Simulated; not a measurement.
# Ni2S8Lu4, r2SCAN: a self-consistent calculation at fixed positions

Program: an electronic-structure code (development build), plane waves with its own PAW datasets. The cell is a known structure type with other elements put in, then strained and with its atoms displaced. It was generated, and needn't be a real material.

## Input

Lengths are in Å, energies in eV and positions fractional. Keys for the starting density, mixing and convergence are left out.

```yaml
crystal:
  lattice:
    - [-0.009096, 5.491351, 5.491186]
    - [5.518095, -0.000134, 5.482224]
    - [5.528419, 5.492714, -0.010459]
  atoms:
    - { symbol: Ni, position: [0.997124, 0.002176, 0.993578] }
    - { symbol: Ni, position: [0.246237, 0.242584, 0.250471] }
    - { symbol: S, position: [0.380626, 0.372922, 0.376076] }
    - { symbol: S, position: [0.374414, 0.881236, 0.879719] }
    - { symbol: S, position: [0.378597, 0.37039, 0.870003] }
    - { symbol: S, position: [0.869921, 0.37217, 0.888335] }
    - { symbol: S, position: [0.869799, 0.375662, 0.369754] }
    - { symbol: S, position: [0.876393, 0.858473, 0.880417] }
    - { symbol: S, position: [0.370212, 0.878551, 0.367832] }
    - { symbol: S, position: [0.870067, 0.871823, 0.390621] }
    - { symbol: Lu, position: [0.615239, 0.629241, 0.633269] }
    - { symbol: Lu, position: [0.120814, 0.627133, 0.623571] }
    - { symbol: Lu, position: [0.63094, 0.630503, 0.121157] }
    - { symbol: Lu, position: [0.617718, 0.133876, 0.621368] }
kpoints:
  mp_grid: { grid: [3, 3, 3], shift: [0.5, 0.0, 0.5] }
magnetization:
  spin_polarized: false
scf:
  occupations: { method: fermi_dirac }
  lower_state_search: "off"
hamiltonian:
  pseudopotentials: { kind: paw }
  xc: r2scan
basis:
  ecutwfc: 500
```

## Result

- Free energy: -77933.1690 eV per cell, -5566.6549 eV per atom (its zero depends on the PAW datasets)
- Energy extrapolated to zero smearing: -77932.9023 eV per cell
- Valence electrons: 184
- k-points at the start of the run: 14
- Spin: not polarised

Electrons near each atom are the smooth valence density's integral over a sphere (radii in Å: Ni 1.38, S 1.32, Lu 1.40). The spheres may overlap, only waves up to 11 Å⁻¹ are summed, and the values aren't ionic charges.

| Atom | Electrons |
|---|---|
| Ni 1 | 17.20 |
| Ni 2 | 17.23 |
| S 3 | 5.36 |
| S 4 | 5.37 |
| S 5 | 5.38 |
| S 6 | 5.37 |
| S 7 | 5.37 |
| S 8 | 5.40 |
| S 9 | 5.38 |
| S 10 | 5.38 |
| Lu 11 | 22.73 |
| Lu 12 | 22.78 |
| Lu 13 | 22.83 |
| Lu 14 | 22.81 |

Long-wave Fourier components of the smooth valence density, as its integral over the cell times exp(-iG·r), in electrons:

| h k l | d, Å | Re | Im |
|---|---|---|---|
| 0 0 1 | 6.364 | -14.0 | 16.0 |
| 1 0 0 | 6.362 | -15.6 | 15.0 |
| 0 1 0 | 6.348 | -14.0 | 15.1 |
| 1 1 1 | 6.348 | -17.4 | -15.8 |
| 0 1 1 | 5.528 | -1.32 | -0.17 |
| 1 0 1 | 5.492 | 1.40 | 0.66 |
| 1 1 0 | 5.492 | -1.22 | -0.99 |
| 1 0 -1 | 3.903 | 29.7 | 3.53 |
| 1 1 2 | 3.897 | 29.7 | 5.60 |
| 1 -1 0 | 3.896 | 29.8 | -2.31 |
| 1 2 1 | 3.889 | 29.7 | 1.78 |
| 0 1 -1 | 3.884 | 29.8 | 2.52 |
| 2 1 1 | 3.883 | 29.6 | 0.20 |
| 0 1 2 | 3.333 | 40.7 | 39.7 |

This state isn't known to be the ground state.
